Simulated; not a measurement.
# AgMn3N, HSE06: a self-consistent calculation at fixed positions

Program: an electronic-structure code (development build), plane waves with its own PAW datasets. The cell is a known structure type with other elements put in, then strained and with its atoms displaced. It was generated, and needn't be a real material.

## Input

Lengths are in Å, energies in eV and positions fractional. Keys for the starting density, mixing and convergence are left out.

```yaml
crystal:
  lattice:
    - [3.992544, -0.025559, -0.028506]
    - [-0.025559, 4.044473, -0.017146]
    - [-0.028506, -0.017146, 3.888337]
  atoms:
    - { symbol: Ag, position: [0.969404, 0.987894, 0.969252] }
    - { symbol: Mn, position: [0.973123, 0.471626, 0.454803], spin: 4.5 }
    - { symbol: Mn, position: [0.54146, 0.946278, 0.448638], spin: 4.5 }
    - { symbol: Mn, position: [0.516746, 0.539667, 0.980299], spin: 4.5 }
    - { symbol: "N", position: [0.556874, 0.468131, 0.514634] }
kpoints:
  mp_grid: { grid: [5, 5, 5], shift: [0, 0, 0] }
magnetization:
  spin_polarized: true
scf:
  occupations: { method: fermi_dirac }
hamiltonian:
  pseudopotentials: { kind: paw }
  xc: hse06
basis:
  ecutwfc: 420
```

## Result

- Free energy: -19670.7903 eV per cell, -3934.1581 eV per atom (its zero depends on the PAW datasets)
- Energy extrapolated to zero smearing: -19670.7679 eV per cell
- Valence electrons: 69
- k-points at the start of the run: 63
- Spin: collinear
- Total spin moment of the cell: about 3.6 μB

Electrons near each atom are the smooth valence density's integral over a sphere (radii in Å: Ag 1.40, Mn 1.40, N 1.02). The spheres may overlap, only waves up to 11 Å⁻¹ are summed, and the values aren't ionic charges. The spin moments are the program's own, from other spheres that don't overlap.

| Atom | Electrons | Spin moment, μB |
|---|---|---|
| Ag 1 | 18.40 | 0.01 |
| Mn 2 | 15.15 | 2.93 |
| Mn 3 | 14.73 | 3.44 |
| Mn 4 | 14.92 | -3.27 |
| N 5 | 5.34 | -0.04 |

Long-wave Fourier components of the smooth valence density, as its integral over the cell times exp(-iG·r), in electrons:

| h k l | d, Å | Re | Im |
|---|---|---|---|
| 0 1 0 | 4.044 | -1.08 | 5.18 |
| 1 0 0 | 3.992 | -0.71 | 10.7 |
| 0 0 1 | 3.888 | -0.27 | -2.41 |
| 1 -1 0 | 2.859 | 6.46 | 6.85 |
| 1 1 0 | 2.823 | 4.84 | -5.00 |
| 0 1 -1 | 2.815 | 5.72 | 1.98 |
| 1 0 -1 | 2.806 | 3.82 | -2.94 |
| 0 1 1 | 2.791 | 5.97 | 3.09 |
| 1 0 1 | 2.765 | 5.00 | -0.86 |
| 1 -1 -1 | 2.308 | 29.5 | -8.69 |
| 1 1 -1 | 2.302 | 31.7 | -4.52 |
| 1 -1 1 | 2.299 | 32.0 | 6.87 |
| 1 1 1 | 2.267 | 29.0 | 11.3 |
| 0 2 0 | 2.022 | 30.1 | 5.93 |

This state isn't known to be the ground state.
